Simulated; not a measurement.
# Rh2Bi2, PBE: a self-consistent calculation at fixed positions

Program: an electronic-structure code (development build), plane waves with its own PAW datasets. The cell is strained, with displaced atoms. It was generated, and needn't be a real material.

## Input

Lengths are in Å, energies in eV and positions fractional. Keys for the starting density, mixing and convergence are left out.

```yaml
crystal:
  lattice:
    - [4.031745, -0.007416, -0.044047]
    - [-2.022295, 3.546612, 0.049625]
    - [-0.060927, 0.044087, 5.604136]
  atoms:
    - { symbol: Rh, position: [0.968134, 0.998187, 0.999966], spin: 1, spin_axis: [0.00046, -0.39044, 0.92063] }
    - { symbol: Rh, position: [0.031769, 0.950323, 0.515359], spin: 1, spin_axis: [0.77831, 0.45374, -0.43399] }
    - { symbol: Bi, position: [0.354499, 0.721597, 0.263944] }
    - { symbol: Bi, position: [0.678182, 0.325558, 0.748782] }
kpoints:
  mp_grid: { grid: [5, 5, 3], shift: [0.5, 0.0, 0.0] }
magnetization:
  noncollinear: true
  spin_orbit: false
scf:
  occupations: { method: fermi_dirac }
hamiltonian:
  pseudopotentials: { kind: paw }
  xc: pbe
basis:
  ecutwfc: 420
```

## Result

- Free energy: -37598.5416 eV per cell, -9399.6354 eV per atom (its zero depends on the PAW datasets)
- Energy extrapolated to zero smearing: -37598.5019 eV per cell
- Valence electrons: 64
- k-points at the start of the run: 38
- Spin: spinor wavefunctions, with every site's spin moment under 0.01 μB

Electrons near each atom are the smooth valence density's integral over a sphere (radii in Å: Rh 1.40, Bi 1.40). The spheres may overlap, only waves up to 11 Å⁻¹ are summed, and the values aren't ionic charges.

| Atom | Electrons |
|---|---|
| Rh 1 | 16.46 |
| Rh 2 | 16.62 |
| Bi 3 | 13.06 |
| Bi 4 | 13.08 |

Long-wave Fourier components of the smooth valence density, as its integral over the cell times exp(-iG·r), in electrons:

| h k l | d, Å | Re | Im |
|---|---|---|---|
| 0 0 1 | 5.603 | -1.07 | 1.48 |
| 0 1 0 | 3.543 | 17.8 | 4.77 |
| 1 -1 0 | 3.509 | 10.7 | -4.19 |
| 1 0 0 | 3.498 | 14.0 | 0.99 |
| 0 1 1 | 3.015 | 15.2 | -5.06 |
| 1 -1 -1 | 3.010 | -10.9 | 5.48 |
| 1 0 -1 | 2.982 | 13.5 | 2.42 |
| 0 1 -1 | 2.973 | -13.5 | -2.60 |
| 1 0 1 | 2.953 | -12.4 | 7.07 |
| 1 -1 1 | 2.939 | 14.0 | 8.16 |
| 0 0 2 | 2.801 | 5.63 | -0.78 |
| 1 -1 -2 | 2.218 | 22.4 | -0.03 |
| 0 1 2 | 2.214 | 17.8 | 0.52 |
| 1 0 -2 | 2.199 | 19.8 | 1.33 |

This state isn't known to be the ground state.
